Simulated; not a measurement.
# Rh4As8, a composed functional: a self-consistent calculation at fixed positions

Program: an electronic-structure code (development build), plane waves with its own PAW datasets. The cell is a known structure type with other elements put in, at an estimated volume. It was generated, and needn't be a real material.

## Input

Lengths are in Å, energies in eV and positions fractional. Keys for the starting density, mixing and convergence are left out.

```yaml
crystal:
  lattice:
    - [5.982311, 0.0, 0.0]
    - [0.0, 5.99891, 0.0]
    - [-2.396788, 0.0, 5.592946]
  atoms:
    - { symbol: Rh, position: [0.282, 0.0, 0.293] }
    - { symbol: Rh, position: [0.718, 0.5, 0.207] }
    - { symbol: Rh, position: [0.718, 0.0, 0.707] }
    - { symbol: Rh, position: [0.282, 0.5, 0.793] }
    - { symbol: As, position: [0.338, 0.366, 0.182] }
    - { symbol: As, position: [0.662, 0.866, 0.318] }
    - { symbol: As, position: [0.662, 0.634, 0.818] }
    - { symbol: As, position: [0.338, 0.134, 0.682] }
    - { symbol: As, position: [0.151, 0.625, 0.37] }
    - { symbol: As, position: [0.849, 0.125, 0.13] }
    - { symbol: As, position: [0.849, 0.375, 0.63] }
    - { symbol: As, position: [0.151, 0.875, 0.87] }
kpoints:
  mp_grid: { grid: [4, 3, 3], shift: [0.5, 0.0, 0.5] }
magnetization:
  spin_polarized: false
scf:
  occupations: { method: fermi_dirac }
  lower_state_search: "off"
hamiltonian:
  pseudopotentials: { kind: paw }
  xc: { exchange: r2scan, correlation: pbe }
basis:
  ecutwfc: 500
```

## Result

- Free energy: -64577.8708 eV per cell, -5381.4892 eV per atom (its zero depends on the PAW datasets)
- Energy extrapolated to zero smearing: -64577.8687 eV per cell
- Valence electrons: 188
- k-points at the start of the run: 12
- Spin: not polarised

Electrons near each atom are the smooth valence density's integral over a sphere (radii in Å: Rh 1.40, As 1.40). The spheres may overlap, only waves up to 11 Å⁻¹ are summed, and the values aren't ionic charges.

| Atom | Electrons |
|---|---|
| Rh 1 | 16.74 |
| Rh 2 | 16.74 |
| Rh 3 | 16.74 |
| Rh 4 | 16.74 |
| As 5 | 14.47 |
| As 6 | 14.47 |
| As 7 | 14.47 |
| As 8 | 14.47 |
| As 9 | 14.26 |
| As 10 | 14.26 |
| As 11 | 14.26 |
| As 12 | 14.26 |

Long-wave Fourier components of the smooth valence density, as its integral over the cell times exp(-iG·r), in electrons:

| h k l | d, Å | Re | Im |
|---|---|---|---|
| 1 0 0 | 5.499 | -8.71 | 0.00 |
| 0 1 1 | 4.091 | -4.14 | 0.00 |
| 0 1 -1 | 4.091 | -4.14 | 0.00 |
| 1 1 0 | 4.053 | -2.77 | 0.00 |
| 1 -1 0 | 4.053 | 2.77 | 0.00 |
| 1 1 -1 | 3.857 | 27.3 | 0.00 |
| 1 -1 -1 | 3.857 | 27.3 | 0.00 |
| 1 0 -2 | 3.019 | -8.73 | 0.00 |
| 0 2 0 | 2.999 | 38.3 | 0.00 |
| 1 1 1 | 2.906 | 16.3 | 0.00 |
| 1 -1 1 | 2.906 | 16.3 | 0.00 |
| 0 0 2 | 2.796 | -62.3 | 0.00 |
| 2 0 0 | 2.749 | -65.7 | 0.00 |
| 1 1 -2 | 2.697 | 18.5 | 0.00 |

This state isn't known to be the ground state.
